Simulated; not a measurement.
# H4Cl4O6Mo2, r2SCAN: a self-consistent calculation at fixed positions

Program: an electronic-structure code (development build), plane waves with its own PAW datasets. The cell matches entry 1539082 of the Crystallography Open Database, at 0.995 times its volume per atom.

## Input

Lengths are in Å, energies in eV and positions fractional. Keys for the starting density, mixing and convergence are left out.

```yaml
crystal:
  lattice:
    - [9.21446485, 0.0, 0.0]
    - [0.0, 3.88345268, 0.0]
    - [0.0, 0.0, 6.90136463]
  atoms:
    - { symbol: H, position: [0.09, 0.24, 0.09] }
    - { symbol: H, position: [0.41, 0.76, 0.59] }
    - { symbol: H, position: [0.91, 0.24, 0.09] }
    - { symbol: H, position: [0.59, 0.76, 0.59] }
    - { symbol: Cl, position: [0.2487, 0.2325, 0.1954] }
    - { symbol: Cl, position: [0.2513, 0.7675, 0.6954] }
    - { symbol: Cl, position: [0.7513, 0.2325, 0.1954] }
    - { symbol: Cl, position: [0.7487, 0.7675, 0.6954] }
    - { symbol: O, position: [0.0, 0.748, 0.213] }
    - { symbol: O, position: [0.5, 0.252, 0.713] }
    - { symbol: O, position: [0.0, 0.274, 0.49] }
    - { symbol: O, position: [0.5, 0.726, 0.99] }
    - { symbol: O, position: [0.0, 0.256, 0.919] }
    - { symbol: O, position: [0.5, 0.744, 0.419] }
    - { symbol: Mo, position: [0.0, 0.3215, 0.25] }
    - { symbol: Mo, position: [0.5, 0.6785, 0.75] }
kpoints:
  mp_grid: { grid: [2, 5, 3], shift: [0.5, 0.0, 0.0] }
magnetization:
  spin_polarized: false
scf:
  occupations: { method: fermi_dirac, width: 0.1153 }
  lower_state_search: "off"
hamiltonian:
  pseudopotentials: { kind: paw }
  xc: r2scan
basis:
  ecutwfc: 500
```

## Result

- Free energy: -17730.6263 eV per cell, -1108.1641 eV per atom (its zero depends on the PAW datasets)
- Energy extrapolated to zero smearing: -17730.6162 eV per cell
- Valence electrons: 96
- k-points at the start of the run: 6
- Spin: not polarised

Electrons near each atom are the smooth valence density's integral over a sphere (radii in Å: H 0.66, Cl 1.28, O 0.95, Mo 1.40). The spheres may overlap, only waves up to 11 Å⁻¹ are summed, and the values aren't ionic charges.

| Atom | Electrons |
|---|---|
| H 1 | 0.88 |
| H 2 | 0.88 |
| H 3 | 0.88 |
| H 4 | 0.88 |
| Cl 5 | 6.24 |
| Cl 6 | 6.24 |
| Cl 7 | 6.24 |
| Cl 8 | 6.24 |
| O 9 | 5.84 |
| O 10 | 5.84 |
| O 11 | 5.72 |
| O 12 | 5.72 |
| O 13 | 5.42 |
| O 14 | 5.42 |
| Mo 15 | 14.84 |
| Mo 16 | 14.84 |

Long-wave Fourier components of the smooth valence density, as its integral over the cell times exp(-iG·r), in electrons:

| h k l | d, Å | Re | Im |
|---|---|---|---|
| 1 0 1 | 5.524 | 3.74 | -29.9 |
| 1 0 -1 | 5.524 | 3.74 | 29.9 |
| 2 0 0 | 4.607 | 33.0 | 0.00 |
| 0 1 0 | 3.884 | -8.01 | 0.00 |
| 1 1 0 | 3.579 | 0.00 | -27.8 |
| 1 -1 0 | 3.579 | 0.00 | 27.8 |
| 0 0 2 | 3.451 | -22.5 | -7.63 |
| 0 1 1 | 3.384 | -18.3 | -4.20 |
| 0 1 -1 | 3.384 | 18.3 | -4.20 |
| 1 1 1 | 3.177 | 1.12 | 6.97 |
| 1 1 -1 | 3.177 | 1.12 | -6.97 |
| 1 -1 1 | 3.177 | 1.12 | 6.97 |
| 1 -1 -1 | 3.177 | 1.12 | -6.97 |
| 2 1 0 | 2.969 | -9.77 | 0.00 |

This state isn't known to be the ground state.
